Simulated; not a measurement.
# Ba2I2F2, PBE: a self-consistent calculation at fixed positions

Program: an electronic-structure code (development build), plane waves with its own PAW datasets. The cell matches entry 9011175 of the Crystallography Open Database, at 1.027 times its volume per atom.

## Input

Lengths are in Å, energies in eV and positions fractional. Keys for the starting density, mixing and convergence are left out.

```yaml
crystal:
  lattice:
    - [4.695963, 0.0, 0.0]
    - [0.0, 4.695963, 0.0]
    - [0.0, 0.0, 8.033789]
  atoms:
    - { symbol: Ba, position: [0.25, 0.25, 0.1704] }
    - { symbol: Ba, position: [0.75, 0.75, 0.8296] }
    - { symbol: I, position: [0.25, 0.25, 0.6522] }
    - { symbol: I, position: [0.75, 0.75, 0.3478] }
    - { symbol: F, position: [0.75, 0.25, 0.0] }
    - { symbol: F, position: [0.25, 0.75, 0.0] }
kpoints:
  mp_grid: { grid: [4, 4, 3], shift: [0.0, 0.0, 0.5] }
magnetization:
  spin_polarized: false
scf:
  occupations: { method: fermi_dirac }
  lower_state_search: "off"
hamiltonian:
  pseudopotentials: { kind: paw }
  xc: pbe
basis:
  ecutwfc: 420
```

## Result

- Free energy: -28553.4598 eV per cell, -4758.9100 eV per atom (its zero depends on the PAW datasets)
- Energy extrapolated to zero smearing: -28553.4598 eV per cell
- Valence electrons: 68
- k-points at the start of the run: 12
- Spin: not polarised

Electrons near each atom are the smooth valence density's integral over a sphere (radii in Å: Ba 1.40, I 1.40, F 0.96). The spheres may overlap, only waves up to 11 Å⁻¹ are summed, and the values aren't ionic charges.

| Atom | Electrons |
|---|---|
| Ba 1 | 7.32 |
| Ba 2 | 7.32 |
| I 3 | 15.15 |
| I 4 | 15.15 |
| F 5 | 6.69 |
| F 6 | 6.69 |

Long-wave Fourier components of the smooth valence density, as its integral over the cell times exp(-iG·r), in electrons:

| h k l | d, Å | Re | Im |
|---|---|---|---|
| 0 0 1 | 8.034 | 3.48 | 0.00 |
| 0 1 1 | 4.054 | 11.4 | 0.00 |
| 0 1 -1 | 4.054 | -11.4 | 0.00 |
| 1 0 1 | 4.054 | 11.4 | 0.00 |
| 1 0 -1 | 4.054 | -11.4 | 0.00 |
| 0 0 2 | 4.017 | -1.61 | 0.00 |
| 1 1 0 | 3.321 | -18.5 | 0.00 |
| 1 -1 0 | 3.321 | 18.5 | 0.00 |
| 1 1 1 | 3.069 | 19.7 | 0.00 |
| 1 1 -1 | 3.069 | 19.7 | 0.00 |
| 1 -1 1 | 3.069 | -19.7 | 0.00 |
| 1 -1 -1 | 3.069 | -19.7 | 0.00 |
| 0 1 2 | 3.053 | -25.4 | 0.00 |
| 0 1 -2 | 3.053 | 25.4 | 0.00 |

This state isn't known to be the ground state.
